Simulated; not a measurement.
# Hg4Na4F6, r2SCAN: a self-consistent calculation at fixed positions

Program: an electronic-structure code (development build), plane waves with its own PAW datasets. The cell is a known structure type with other elements put in, at an estimated volume, with no exact symmetry. It was generated, and needn't be a real material.

## Input

Lengths are in Å, energies in eV and positions fractional. Keys for the starting density, mixing and convergence are left out.

```yaml
crystal:
  lattice:
    - [6.3011816, 0.03805335, -0.01362991]
    - [0.03891608, 6.59949085, 0.06795496]
    - [-2.96021287, 0.04178819, 5.65863797]
  atoms:
    - { symbol: Hg, position: [0.358939, 0.133309, 0.073686] }
    - { symbol: Hg, position: [0.646123, 0.621862, 0.414654] }
    - { symbol: Hg, position: [0.650518, 0.881287, 0.921215] }
    - { symbol: Hg, position: [0.330993, 0.364048, 0.577498] }
    - { symbol: Na, position: [0.135762, 0.828644, 0.409174] }
    - { symbol: Na, position: [0.842193, 0.322558, 0.092493] }
    - { symbol: Na, position: [0.872155, 0.140457, 0.577086] }
    - { symbol: Na, position: [0.143424, 0.664406, 0.894938] }
    - { symbol: F, position: [0.376612, 0.447018, 0.262639] }
    - { symbol: F, position: [0.617008, 0.897284, 0.234543] }
    - { symbol: F, position: [0.551382, 0.55473, 0.685987] }
    - { symbol: F, position: [0.393213, 0.082938, 0.772215] }
    - { symbol: F, position: [0.00857, 0.974787, 0.986333] }
    - { symbol: F, position: [0.989661, 0.540266, 0.5186] }
kpoints:
  mp_grid: { grid: [3, 3, 3], shift: [0.5, 0.5, 0.0] }
magnetization:
  spin_polarized: false
scf:
  occupations: { method: fermi_dirac }
  lower_state_search: "off"
hamiltonian:
  pseudopotentials: { kind: paw }
  xc: r2scan
basis:
  ecutwfc: 500
```

## Result

- Free energy: -66117.5546 eV per cell, -4722.6825 eV per atom (its zero depends on the PAW datasets)
- Energy extrapolated to zero smearing: -66117.5266 eV per cell
- Valence electrons: 158
- k-points at the start of the run: 14
- Spin: not polarised

Electrons near each atom are the smooth valence density's integral over a sphere (radii in Å: Hg 1.40, Na 1.40, F 0.96). The spheres may overlap, only waves up to 11 Å⁻¹ are summed, and the values aren't ionic charges.

| Atom | Electrons |
|---|---|
| Hg 1 | 18.80 |
| Hg 2 | 19.07 |
| Hg 3 | 18.93 |
| Hg 4 | 19.23 |
| Na 5 | 8.22 |
| Na 6 | 8.20 |
| Na 7 | 8.22 |
| Na 8 | 8.26 |
| F 9 | 6.83 |
| F 10 | 6.82 |
| F 11 | 6.94 |
| F 12 | 6.88 |
| F 13 | 6.74 |
| F 14 | 6.78 |

Long-wave Fourier components of the smooth valence density, as its integral over the cell times exp(-iG·r), in electrons:

| h k l | d, Å | Re | Im |
|---|---|---|---|
| 0 1 0 | 6.598 | 0.46 | 1.75 |
| 0 0 1 | 5.651 | -1.72 | 0.38 |
| 1 0 0 | 5.576 | -27.5 | -2.76 |
| 1 0 -1 | 5.430 | -7.14 | -0.74 |
| 0 1 1 | 4.337 | 43.4 | 0.09 |
| 1 1 0 | 4.302 | -21.9 | 6.33 |
| 0 1 -1 | 4.248 | 39.4 | -4.24 |
| 1 -1 0 | 4.217 | 25.4 | 1.18 |
| 1 -1 -1 | 4.193 | -14.5 | -0.12 |
| 1 1 -1 | 4.192 | -6.94 | 3.44 |
| 0 2 0 | 3.299 | 9.21 | -2.30 |
| 1 0 1 | 3.279 | 2.21 | 2.41 |
| 1 0 -2 | 3.189 | 30.4 | 0.34 |
| 2 0 -1 | 3.149 | 0.63 | -3.45 |

This state isn't known to be the ground state.
